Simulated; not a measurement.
# Bi4O4I4, r2SCAN: a self-consistent calculation at fixed positions

Program: an electronic-structure code (development build), plane waves with its own PAW datasets. The cell is strained, with displaced atoms. It was generated, and needn't be a real material.

## Input

Lengths are in Å, energies in eV and positions fractional. Keys for the starting density, mixing and convergence are left out.

```yaml
crystal:
  lattice:
    - [8.138142, 0.019325, 0.001214]
    - [0.009662, 4.08881, -0.011901]
    - [0.00139, -0.027263, 9.329626]
  atoms:
    - { symbol: Bi, position: [0.986693, 0.504678, 0.142043] }
    - { symbol: Bi, position: [0.500418, 0.518197, 0.149853] }
    - { symbol: Bi, position: [0.235823, 0.005124, 0.85879] }
    - { symbol: Bi, position: [0.728045, 0.960935, 0.844418] }
    - { symbol: O, position: [0.992369, 0.025359, 0.972889] }
    - { symbol: O, position: [0.471386, 0.010332, 0.99556] }
    - { symbol: O, position: [0.266983, 0.507148, 0.991727] }
    - { symbol: O, position: [0.723477, 0.49276, 0.989952] }
    - { symbol: I, position: [0.008747, 0.456567, 0.659527] }
    - { symbol: I, position: [0.468273, 0.479436, 0.681091] }
    - { symbol: I, position: [0.247837, 0.013911, 0.352456] }
    - { symbol: I, position: [0.766413, 0.013763, 0.355812] }
kpoints:
  mp_grid: { grid: [3, 5, 2], shift: [0.5, 0.5, 0.5] }
magnetization:
  spin_polarized: false
scf:
  occupations: { method: gaussian, width: 0.1846 }
  lower_state_search: "off"
hamiltonian:
  pseudopotentials: { kind: paw }
  xc: r2scan
basis:
  ecutwfc: 500
```

## Result

- Free energy: -82030.7196 eV per cell, -6835.8933 eV per atom (its zero depends on the PAW datasets)
- Energy extrapolated to zero smearing: -82030.7196 eV per cell
- Valence electrons: 152
- k-points at the start of the run: 15
- Spin: not polarised

Electrons near each atom are the smooth valence density's integral over a sphere (radii in Å: Bi 1.40, O 0.95, I 1.40). The spheres may overlap, only waves up to 11 Å⁻¹ are summed, and the values aren't ionic charges.

| Atom | Electrons |
|---|---|
| Bi 1 | 12.38 |
| Bi 2 | 12.46 |
| Bi 3 | 12.60 |
| Bi 4 | 12.45 |
| O 5 | 5.58 |
| O 6 | 5.58 |
| O 7 | 5.57 |
| O 8 | 5.58 |
| I 9 | 15.12 |
| I 10 | 15.14 |
| I 11 | 15.07 |
| I 12 | 15.07 |

Long-wave Fourier components of the smooth valence density, as its integral over the cell times exp(-iG·r), in electrons:

| h k l | d, Å | Re | Im |
|---|---|---|---|
| 0 0 1 | 9.329 | 21.6 | 4.75 |
| 1 0 0 | 8.138 | -0.09 | -3.87 |
| 1 0 1 | 6.134 | -1.07 | -1.09 |
| 1 0 -1 | 6.132 | -7.55 | 1.83 |
| 0 0 2 | 4.665 | -12.1 | 6.67 |
| 0 1 0 | 4.089 | 0.16 | -4.81 |
| 2 0 0 | 4.069 | -0.29 | 4.57 |
| 1 0 2 | 4.048 | 0.74 | -0.14 |
| 1 0 -2 | 4.046 | 3.25 | -0.26 |
| 0 1 -1 | 3.753 | -5.82 | 13.4 |
| 0 1 1 | 3.737 | -1.70 | -4.62 |
| 2 0 1 | 3.730 | 6.86 | 7.12 |
| 2 0 -1 | 3.729 | 0.64 | -11.9 |
| 1 1 0 | 3.660 | -0.14 | -2.29 |

This state isn't known to be the ground state.
